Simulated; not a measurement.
# Na2B2F8, a composed functional: a self-consistent calculation at fixed positions

Program: an electronic-structure code (development build), plane waves with its own PAW datasets. The cell is strained, with displaced atoms. It was generated, and needn't be a real material.

## Input

Lengths are in Å, energies in eV and positions fractional. Keys for the starting density, mixing and convergence are left out.

```yaml
crystal:
  lattice:
    - [3.428853, 3.17093, 0.015219]
    - [3.421206, -3.162581, -0.006714]
    - [-0.008449, -0.023788, -6.732711]
  atoms:
    - { symbol: Na, position: [0.655643, 0.351146, 0.754825] }
    - { symbol: Na, position: [0.322024, 0.649559, 0.250579] }
    - { symbol: B, position: [0.178477, 0.846798, 0.755839] }
    - { symbol: B, position: [0.830338, 0.172437, 0.251337] }
    - { symbol: F, position: [0.261216, 0.713879, 0.914365] }
    - { symbol: F, position: [0.728277, 0.271091, 0.433709] }
    - { symbol: F, position: [0.720937, 0.292839, 0.085312] }
    - { symbol: F, position: [0.303373, 0.708546, 0.573248] }
    - { symbol: F, position: [0.193855, 0.097556, 0.761599] }
    - { symbol: F, position: [0.784997, 0.840658, 0.263738] }
    - { symbol: F, position: [0.146364, 0.168241, 0.262996] }
    - { symbol: F, position: [0.877275, 0.78467, 0.74403] }
kpoints:
  mp_grid: { grid: [4, 4, 3], shift: [0.0, 0.0, 0.5] }
magnetization:
  spin_polarized: false
scf:
  occupations: { method: fermi_dirac }
  lower_state_search: "off"
hamiltonian:
  pseudopotentials: { kind: paw }
  xc: { exchange: { rpbe: 0.24, slater: 0.76 }, correlation: pbe }
basis:
  ecutwfc: 420
```

## Result

- Free energy: -9559.5402 eV per cell, -796.6284 eV per atom (its zero depends on the PAW datasets)
- Energy extrapolated to zero smearing: -9559.5402 eV per cell
- Valence electrons: 80
- k-points at the start of the run: 26
- Spin: not polarised

Electrons near each atom are the smooth valence density's integral over a sphere (radii in Å: Na 1.40, B 1.15, F 0.96). The spheres may overlap, only waves up to 11 Å⁻¹ are summed, and the values aren't ionic charges.

| Atom | Electrons |
|---|---|
| Na 1 | 8.29 |
| Na 2 | 8.31 |
| B 3 | 7.70 |
| B 4 | 5.61 |
| F 5 | 6.93 |
| F 6 | 6.82 |
| F 7 | 6.85 |
| F 8 | 6.77 |
| F 9 | 7.00 |
| F 10 | 6.71 |
| F 11 | 6.76 |
| F 12 | 6.80 |

Long-wave Fourier components of the smooth valence density, as its integral over the cell times exp(-iG·r), in electrons:

| h k l | d, Å | Re | Im |
|---|---|---|---|
| 0 0 1 | 6.733 | -1.34 | 0.28 |
| 1 0 0 | 4.656 | 1.60 | -0.75 |
| 0 1 0 | 4.645 | 0.46 | 2.44 |
| 1 0 -1 | 3.842 | -3.04 | -1.30 |
| 0 1 1 | 3.829 | -5.28 | -0.46 |
| 1 0 1 | 3.817 | 4.48 | -0.65 |
| 0 1 -1 | 3.817 | 3.86 | -0.21 |
| 1 1 0 | 3.425 | 28.5 | -1.15 |
| 0 0 2 | 3.366 | -26.3 | 2.61 |
| 1 -1 0 | 3.167 | -6.93 | -3.17 |
| 1 1 -1 | 3.056 | -0.46 | -1.90 |
| 1 1 1 | 3.050 | 0.74 | 2.23 |
| 1 -1 -1 | 2.873 | -18.9 | -2.07 |
| 1 -1 1 | 2.858 | 17.6 | -3.19 |

This state isn't known to be the ground state.
